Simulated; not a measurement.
# Ag2Ga2Se4, PBE: a self-consistent calculation at fixed positions

Program: an electronic-structure code (development build), plane waves with its own PAW datasets. The cell is a crystal's, with a point defect. It was generated, and needn't be a real material.

## Input

Lengths are in Å, energies in eV and positions fractional. Keys for the starting density, mixing and convergence are left out.

```yaml
crystal:
  lattice:
    - [-0.00603, 5.905214, -0.11881]
    - [5.865876, -0.00603, -0.071838]
    - [3.000404, 3.066158, -5.91295]
  atoms:
    - { symbol: Ag, position: [0.010426, 0.004834, 0.992787] }
    - { symbol: Ag, position: [0.742981, 0.258326, 0.493031] }
    - { symbol: Ga, position: [0.503323, 0.498143, 0.996108] }
    - { symbol: Se, position: [0.257047, 0.762803, 0.496116] }
    - { symbol: Se, position: [0.374291, 0.38248, 0.749074] }
    - { symbol: Se, position: [0.623888, 0.113326, 0.259885] }
    - { symbol: Se, position: [0.856555, 0.86917, 0.756772] }
    - { symbol: Ga, position: [0.125001, 0.636105, 0.241639] }
kpoints:
  mp_grid: { grid: [4, 4, 3], shift: [0.0, 0.0, 0.5] }
magnetization:
  spin_polarized: false
scf:
  occupations: { method: fermi_dirac }
  lower_state_search: "off"
hamiltonian:
  pseudopotentials: { kind: paw }
  xc: pbe
basis:
  ecutwfc: 420
```

## Result

- Free energy: -44622.8637 eV per cell, -5577.8580 eV per atom (its zero depends on the PAW datasets)
- Energy extrapolated to zero smearing: -44622.8091 eV per cell
- Valence electrons: 128
- k-points at the start of the run: 26
- Spin: not polarised

Electrons near each atom are the smooth valence density's integral over a sphere (radii in Å: Ag 1.40, Ga 1.40, Se 1.40). The spheres may overlap, only waves up to 11 Å⁻¹ are summed, and the values aren't ionic charges.

| Atom | Electrons |
|---|---|
| Ag 1 | 18.20 |
| Ag 2 | 18.19 |
| Ga 3 | 12.02 |
| Se 4 | 15.02 |
| Se 5 | 15.12 |
| Se 6 | 15.12 |
| Se 7 | 15.06 |
| Ga 8 | 11.98 |

Long-wave Fourier components of the smooth valence density, as its integral over the cell times exp(-iG·r), in electrons:

| h k l | d, Å | Re | Im |
|---|---|---|---|
| 0 0 1 | 5.813 | -2.35 | 2.64 |
| 1 0 1 | 5.350 | 9.12 | -2.80 |
| 0 1 1 | 5.288 | 2.62 | 0.12 |
| 0 1 0 | 5.185 | 7.67 | -2.96 |
| 1 0 0 | 5.179 | 0.74 | 4.55 |
| 1 -1 0 | 4.166 | 0.20 | -1.01 |
| 1 1 1 | 4.154 | -4.56 | -0.72 |
| 1 1 2 | 3.455 | 49.2 | -44.6 |
| 1 -1 1 | 3.404 | 47.7 | 47.2 |
| 1 -1 -1 | 3.369 | 50.4 | -45.1 |
| 1 1 0 | 3.309 | 46.2 | 41.0 |
| 1 0 2 | 3.301 | 2.07 | -1.13 |
| 0 1 2 | 3.270 | 3.95 | 0.37 |
| 0 1 -1 | 3.197 | 4.41 | 5.37 |

This state isn't known to be the ground state.
